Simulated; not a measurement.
# Cu4RuGe2S7, r2SCAN: a self-consistent calculation at fixed positions

Program: an electronic-structure code (development build), plane waves with its own PAW datasets. The cell is a known structure type with other elements put in, at an estimated volume. It was generated, and needn't be a real material.

## Input

Lengths are in Å, energies in eV and positions fractional. Keys for the starting density, mixing and convergence are left out.

```yaml
crystal:
  lattice:
    - [0.0, 5.338945, 0.0]
    - [5.848391, -2.669473, 0.0]
    - [1.251522, 0.0, -8.216162]
  atoms:
    - { symbol: Cu, position: [0.84838, 0.28596, 0.06516] }
    - { symbol: Cu, position: [0.56242, 0.71404, 0.93484] }
    - { symbol: Cu, position: [0.42127, 0.42294, 0.35771] }
    - { symbol: Cu, position: [0.99833, 0.57706, 0.64229] }
    - { symbol: Ru, position: [0.72, 0.0, 0.5] }
    - { symbol: Ge, position: [0.15374, 0.85048, 0.21629] }
    - { symbol: Ge, position: [0.30326, 0.14952, 0.78371] }
    - { symbol: S, position: [0.9789, 0.0, 0.0] }
    - { symbol: S, position: [0.52764, 0.13668, 0.28209] }
    - { symbol: S, position: [0.39096, 0.86332, 0.71791] }
    - { symbol: S, position: [0.2366, 0.5678, 0.1469] }
    - { symbol: S, position: [0.6688, 0.4322, 0.8531] }
    - { symbol: S, position: [0.82728, 0.71376, 0.4182] }
    - { symbol: S, position: [0.11352, 0.28624, 0.5818] }
kpoints:
  mp_grid: { grid: [4, 3, 3], shift: [0.5, 0.5, 0.0] }
magnetization:
  spin_polarized: false
scf:
  occupations: { method: fermi_dirac }
  lower_state_search: "off"
hamiltonian:
  pseudopotentials: { kind: paw }
  xc: r2scan
basis:
  ecutwfc: 500
```

## Result

- Free energy: -47366.3198 eV per cell, -3383.3086 eV per atom (its zero depends on the PAW datasets)
- Energy extrapolated to zero smearing: -47366.1940 eV per cell
- Valence electrons: 162
- k-points at the start of the run: 18
- Spin: not polarised

Electrons near each atom are the smooth valence density's integral over a sphere (radii in Å: Cu 1.40, Ru 1.40, Ge 1.40, S 1.32). The spheres may overlap, only waves up to 11 Å⁻¹ are summed, and the values aren't ionic charges.

| Atom | Electrons |
|---|---|
| Cu 1 | 18.82 |
| Cu 2 | 18.82 |
| Cu 3 | 18.83 |
| Cu 4 | 18.83 |
| Ru 5 | 15.31 |
| Ge 6 | 13.44 |
| Ge 7 | 13.44 |
| S 8 | 5.47 |
| S 9 | 5.56 |
| S 10 | 5.56 |
| S 11 | 5.54 |
| S 12 | 5.54 |
| S 13 | 5.55 |
| S 14 | 5.55 |

Long-wave Fourier components of the smooth valence density, as its integral over the cell times exp(-iG·r), in electrons:

| h k l | d, Å | Re | Im |
|---|---|---|---|
| 0 0 1 | 8.216 | 1.62 | 0.00 |
| 0 1 0 | 5.782 | -10.5 | 0.00 |
| 0 1 1 | 5.104 | -4.60 | 0.00 |
| 1 -1 0 | 4.847 | -3.26 | 3.51 |
| 1 0 0 | 4.847 | -3.26 | 3.51 |
| 0 1 -1 | 4.425 | 8.41 | 0.00 |
| 1 -1 -1 | 4.295 | -5.36 | 10.5 |
| 1 0 1 | 4.295 | -5.36 | 10.5 |
| 0 0 2 | 4.108 | 5.72 | 0.00 |
| 1 0 -1 | 4.064 | -1.61 | 2.56 |
| 1 -1 1 | 4.064 | -1.61 | 2.56 |
| 0 1 2 | 3.616 | -0.78 | 0.00 |
| 1 0 2 | 3.236 | 4.11 | -8.47 |
| 1 -1 -2 | 3.236 | 4.11 | -8.47 |

This state isn't known to be the ground state.
